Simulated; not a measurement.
# CoSnF6, PBE +U with spin-orbit coupling: a self-consistent calculation at fixed positions

Program: an electronic-structure code (development build), plane waves with its own PAW datasets. The cell is a known structure type with other elements put in, at an estimated volume. It was generated, and needn't be a real material.

## Input

Lengths are in Å, energies in eV and positions fractional. Keys for the starting density, mixing and convergence are left out.

```yaml
crystal:
  lattice:
    - [2.578073, 4.465351, 0.0]
    - [-2.578073, 4.465351, 0.0]
    - [-2.578073, 1.488447, 4.570143]
  atoms:
    - { symbol: Co, position: [0.0, 0.0, 0.0], spin: 3, spin_axis: [-0.47268, 0.2729, 0.83791] }
    - { symbol: Sn, position: [0.5, 0.0, 0.5] }
    - { symbol: F, position: [0.239, 0.859, 0.76] }
    - { symbol: F, position: [0.902, 0.479, 0.76] }
    - { symbol: F, position: [0.619, 0.142, 0.76] }
    - { symbol: F, position: [0.761, 0.141, 0.24] }
    - { symbol: F, position: [0.098, 0.521, 0.24] }
    - { symbol: F, position: [0.381, 0.858, 0.24] }
kpoints:
  mp_grid: { grid: [4, 5, 4], shift: [0.0, 0.0, 0.5] }
magnetization:
  noncollinear: true
  spin_orbit: true
scf:
  occupations: { method: gaussian, width: 0.0367 }
hamiltonian:
  pseudopotentials: { kind: paw_fr }
  xc: pbe
  hubbard:
    projectors: all-electron-ortho-atomic
    sites: [{ species: Co, l: d, u_eff: 3.91 }]
basis:
  ecutwfc: 420
```

## Result

- Free energy: -16002.5242 eV per cell, -2000.3155 eV per atom (its zero depends on the PAW datasets)
- Energy extrapolated to zero smearing: -16002.5242 eV per cell
- Valence electrons: 73
- k-points at the start of the run: 40
- Spin: spinor wavefunctions
- Total spin moment of the cell: about (0.0, 0.0, 3.0) μB

Electrons near each atom are the smooth valence density's integral over a sphere (radii in Å: Co 1.39, Sn 1.40, F 0.96). The spheres may overlap, only waves up to 11 Å⁻¹ are summed, and the values aren't ionic charges. The spin moments are the program's own, under a smooth weight round each atom that overlaps its neighbours', so an atom can show some of a neighbour's spin and they needn't add up to the total.

| Atom | Electrons | Spin moment (x, y, z), μB |
|---|---|---|
| Co 1 | 17.04 | -0.03, 0.02, 2.62 |
| Sn 2 | 12.25 | 0.00, 0.00, 0.02 |
| F 3 | 6.72 | 0.00, 0.00, 0.15 |
| F 4 | 6.72 | 0.00, 0.00, 0.15 |
| F 5 | 6.72 | 0.00, 0.00, 0.15 |
| F 6 | 6.72 | 0.00, 0.00, 0.15 |
| F 7 | 6.72 | 0.00, 0.00, 0.15 |
| F 8 | 6.72 | 0.00, 0.00, 0.15 |

Eigenvalues of the Hubbard occupation matrices (spin and orbital together):

- Co 1 3d: 0.04 0.10 0.11 0.98 0.98 0.99 0.99 1.00 1.00 1.00

Long-wave Fourier components of the smooth valence density, as its integral over the cell times exp(-iG·r), in electrons:

| h k l | d, Å | Re | Im |
|---|---|---|---|
| 0 0 1 | 4.570 | 6.49 | 0.00 |
| 0 1 1 | 4.246 | 6.05 | 0.00 |
| 1 0 0 | 4.246 | 6.05 | 0.00 |
| 1 1 0 | 4.246 | 6.05 | 0.00 |
| 0 1 0 | 3.742 | 26.0 | 0.00 |
| 1 0 -1 | 3.742 | 26.0 | 0.00 |
| 1 1 1 | 3.742 | 26.0 | 0.00 |
| 1 1 -1 | 2.719 | 16.6 | 0.00 |
| 0 1 2 | 2.719 | 16.6 | 0.00 |
| 1 0 1 | 2.719 | 16.6 | 0.00 |
| 1 -1 -1 | 2.578 | 3.99 | 0.00 |
| 1 2 1 | 2.578 | 3.99 | 0.00 |
| 2 1 0 | 2.578 | 3.99 | 0.00 |
| 0 1 -1 | 2.337 | 3.34 | 0.00 |

This state isn't known to be the ground state.
